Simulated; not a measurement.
# Nb2N2, a composed functional: a self-consistent calculation at fixed positions

Program: an electronic-structure code (development build), plane waves with its own PAW datasets. The cell is strained, with displaced atoms. It was generated, and needn't be a real material.

## Input

Lengths are in Å, energies in eV and positions fractional. Keys for the starting density, mixing and convergence are left out.

```yaml
crystal:
  lattice:
    - [3.001313, -0.000538, -0.003816]
    - [-1.501123, 2.599818, 0.002575]
    - [-0.007059, 0.001424, 5.54652]
  atoms:
    - { symbol: Nb, position: [0.340726, 0.675439, 0.992234] }
    - { symbol: Nb, position: [0.667879, 0.329336, 0.498092] }
    - { symbol: "N", position: [0.31775, 0.65676, 0.378014] }
    - { symbol: "N", position: [0.69566, 0.356982, 0.883642] }
kpoints:
  mp_grid: { grid: [5, 5, 2], shift: [0, 0, 0] }
magnetization:
  spin_polarized: false
scf:
  occupations: { method: fermi_dirac }
hamiltonian:
  pseudopotentials: { kind: paw }
  xc: { exchange: pbe, correlation: pbe, exx: { coeff: 0.41 } }
basis:
  ecutwfc: 420
```

## Result

The hybrid ran on the mesh above. Its free energy and density were then corrected to a 7×7×3 mesh, by adding the change that a PBE run showed between the two meshes.

- Free energy: -9877.2157 eV per cell, -2469.3039 eV per atom (its zero depends on the PAW datasets)
- Valence electrons: 36
- k-points at the start of the run: 26
- Spin: not polarised

Electrons near each atom are the smooth valence density's integral over a sphere (radii in Å: Nb 1.40, N 1.02). The spheres may overlap, only waves up to 11 Å⁻¹ are summed, and the values aren't ionic charges.

| Atom | Electrons |
|---|---|
| Nb 1 | 12.83 |
| Nb 2 | 12.70 |
| N 3 | 5.57 |
| N 4 | 5.65 |

Long-wave Fourier components of the smooth valence density, as its integral over the cell times exp(-iG·r), in electrons:

| h k l | d, Å | Re | Im |
|---|---|---|---|
| 0 0 1 | 5.546 | 0.08 | 0.28 |
| 0 0 2 | 2.773 | 12.9 | 7.19 |
| 1 -1 0 | 2.600 | -9.11 | 0.08 |
| 0 1 0 | 2.599 | -8.86 | 0.26 |
| 1 0 0 | 2.599 | -8.13 | 0.25 |
| 1 -1 -1 | 2.356 | -2.81 | 5.09 |
| 1 0 -1 | 2.355 | 3.13 | -4.80 |
| 0 1 1 | 2.354 | 2.65 | 5.31 |
| 0 1 -1 | 2.353 | -2.76 | 5.65 |
| 1 -1 1 | 2.352 | 2.93 | 4.97 |
| 1 0 1 | 2.352 | -3.32 | -4.66 |
| 1 -1 -2 | 1.899 | -3.44 | 2.21 |
| 1 0 -2 | 1.898 | -3.71 | 1.93 |
| 0 1 2 | 1.897 | -3.63 | -2.58 |

This state isn't known to be the ground state.
